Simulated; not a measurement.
# Se4Cr2K2, r2SCAN with spin-orbit coupling: a self-consistent calculation at fixed positions

Program: an electronic-structure code (development build), plane waves with its own PAW datasets. The cell matches entry 4004049 of the Crystallography Open Database, at 1.027 times its volume per atom.

## Input

Lengths are in Å, energies in eV and positions fractional. Keys for the starting density, mixing and convergence are left out.

```yaml
crystal:
  lattice:
    - [3.321964, 1.917753, 0.0]
    - [-3.321964, 5.753261, 0.0]
    - [-1.10573, 1.917754, -7.458917]
  atoms:
    - { symbol: Se, position: [0.24994, 0.52279, 0.18169] }
    - { symbol: Se, position: [0.74994, 0.02279, 0.18169] }
    - { symbol: Se, position: [0.25006, 0.97721, 0.81831] }
    - { symbol: Se, position: [0.75006, 0.47721, 0.81831] }
    - { symbol: Cr, position: [0.25, 0.25, 0.0], spin: 3, spin_axis: [-0.14212, 0.24648, -0.95867] }
    - { symbol: Cr, position: [0.75, 0.75, 0.0], spin: 3, spin_axis: [-0.14212, 0.24648, -0.95867] }
    - { symbol: K, position: [0.25, 0.75, 0.5] }
    - { symbol: K, position: [0.75, 0.25, 0.5] }
kpoints:
  mp_grid: { grid: [5, 3, 3], shift: [0.5, 0.0, 0.0] }
magnetization:
  noncollinear: true
  spin_orbit: true
scf:
  occupations: { method: cold, width: 0.032 }
hamiltonian:
  pseudopotentials: { kind: paw_fr }
  xc: r2scan
basis:
  ecutwfc: 500
```

## Result

- Free energy: -31755.7694 eV per cell, -3969.4712 eV per atom (its zero depends on the PAW datasets)
- Energy extrapolated to zero smearing: -31755.7694 eV per cell
- Valence electrons: 110
- k-points at the start of the run: 23
- Spin: spinor wavefunctions
- Total spin moment of the cell: about (-0.8, 1.5, -5.8) μB

Electrons near each atom are the smooth valence density's integral over a sphere (radii in Å: Se 1.40, Cr 1.40, K 1.40). The spheres may overlap, only waves up to 11 Å⁻¹ are summed, and the values aren't ionic charges. The spin moments are the program's own, under a smooth weight round each atom that overlaps its neighbours', so an atom can show some of a neighbour's spin and they needn't add up to the total.

| Atom | Electrons | Spin moment (x, y, z), μB |
|---|---|---|
| Se 1 | 15.14 | 0.01, -0.02, 0.06 |
| Se 2 | 15.14 | 0.01, -0.02, 0.06 |
| Se 3 | 15.14 | 0.01, -0.02, 0.06 |
| Se 4 | 15.14 | 0.01, -0.02, 0.06 |
| Cr 5 | 13.08 | -0.41, 0.70, -2.73 |
| Cr 6 | 13.08 | -0.41, 0.70, -2.73 |
| K 7 | 7.82 | 0.00, 0.00, 0.01 |
| K 8 | 7.82 | 0.00, 0.00, 0.01 |

Long-wave Fourier components of the smooth valence density, as the integral over the cell of the density times exp(-iG·r), in electrons:

| h k l | d, Å | Re | Im |
|---|---|---|---|
| 0 0 1 | 7.459 | 34.9 | 0.00 |
| 0 0 2 | 3.729 | 0.32 | 0.00 |
| 1 -1 0 | 3.286 | 2.18 | 0.00 |
| 0 2 1 | 3.286 | -2.21 | 0.00 |
| 1 1 0 | 3.286 | -2.21 | 0.00 |
| 0 2 0 | 3.184 | 13.7 | 0.00 |
| 1 1 1 | 3.184 | 13.7 | 0.00 |
| 1 -1 -1 | 3.184 | -13.7 | 0.00 |
| 1 -1 1 | 2.857 | 63.3 | 0.00 |
| 0 2 2 | 2.856 | -63.3 | 0.00 |
| 1 1 -1 | 2.856 | -63.3 | 0.00 |
| 0 2 -1 | 2.667 | 18.1 | 0.00 |
| 1 1 2 | 2.667 | 18.1 | 0.00 |
| 1 -1 -2 | 2.667 | -18.1 | 0.00 |

This state isn't known to be the ground state.
